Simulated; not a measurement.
# Rh8B4, r2SCAN: a self-consistent calculation at fixed positions

Program: an electronic-structure code (development build), plane waves with its own PAW datasets. The cell matches entry 2310098 of the Crystallography Open Database, at 1.024 times its volume per atom.

## Input

Lengths are in Å, energies in eV and positions fractional. Keys for the starting density, mixing and convergence are left out.

```yaml
crystal:
  lattice:
    - [5.46380819, 0.0, 0.0]
    - [0.0, 4.01216911, 0.0]
    - [0.0, 0.0, 7.50013523]
  atoms:
    - { symbol: Rh, position: [0.167, 0.25, 0.577] }
    - { symbol: Rh, position: [0.333, 0.75, 0.077] }
    - { symbol: Rh, position: [0.667, 0.25, 0.923] }
    - { symbol: Rh, position: [0.833, 0.75, 0.423] }
    - { symbol: Rh, position: [0.026, 0.25, 0.2] }
    - { symbol: Rh, position: [0.474, 0.75, 0.7] }
    - { symbol: Rh, position: [0.526, 0.25, 0.3] }
    - { symbol: Rh, position: [0.974, 0.75, 0.8] }
    - { symbol: B, position: [0.73, 0.25, 0.6] }
    - { symbol: B, position: [0.77, 0.75, 0.1] }
    - { symbol: B, position: [0.23, 0.25, 0.9] }
    - { symbol: B, position: [0.27, 0.75, 0.4] }
kpoints:
  mp_grid: { grid: [4, 5, 3], shift: [0.5, 0.0, 0.0] }
magnetization:
  spin_polarized: false
scf:
  occupations: { method: fermi_dirac }
  lower_state_search: "off"
hamiltonian:
  pseudopotentials: { kind: paw }
  xc: r2scan
basis:
  ecutwfc: 500
```

## Result

- Free energy: -51945.5200 eV per cell, -4328.7933 eV per atom (its zero depends on the PAW datasets)
- Energy extrapolated to zero smearing: -51945.3433 eV per cell
- Valence electrons: 148
- k-points at the start of the run: 12
- Spin: not polarised

Electrons near each atom are the smooth valence density's integral over a sphere (radii in Å: Rh 1.40, B 1.15). The spheres may overlap, only waves up to 11 Å⁻¹ are summed, and the values aren't ionic charges.

| Atom | Electrons |
|---|---|
| Rh 1 | 16.17 |
| Rh 2 | 16.17 |
| Rh 3 | 16.17 |
| Rh 4 | 16.17 |
| Rh 5 | 16.09 |
| Rh 6 | 16.09 |
| Rh 7 | 16.09 |
| Rh 8 | 16.09 |
| B 9 | 2.36 |
| B 10 | 2.36 |
| B 11 | 2.36 |
| B 12 | 2.36 |

Long-wave Fourier components of the smooth valence density, as its integral over the cell times exp(-iG·r), in electrons:

| h k l | d, Å | Re | Im |
|---|---|---|---|
| 1 0 1 | 4.416 | -6.57 | 0.00 |
| 1 0 -1 | 4.416 | -6.57 | 0.00 |
| 0 0 2 | 3.750 | -9.90 | 0.00 |
| 0 1 1 | 3.538 | -19.6 | 0.00 |
| 0 1 -1 | 3.538 | 19.6 | 0.00 |
| 1 0 2 | 3.092 | -30.5 | 0.00 |
| 1 0 -2 | 3.092 | 30.5 | 0.00 |
| 1 1 1 | 2.970 | 26.4 | 0.00 |
| 1 1 -1 | 2.970 | 26.4 | 0.00 |
| 1 -1 1 | 2.970 | -26.4 | 0.00 |
| 1 -1 -1 | 2.970 | -26.4 | 0.00 |
| 2 0 0 | 2.732 | 13.4 | 0.00 |
| 2 0 1 | 2.567 | 4.10 | 0.00 |
| 2 0 -1 | 2.567 | -4.10 | 0.00 |

This state isn't known to be the ground state.
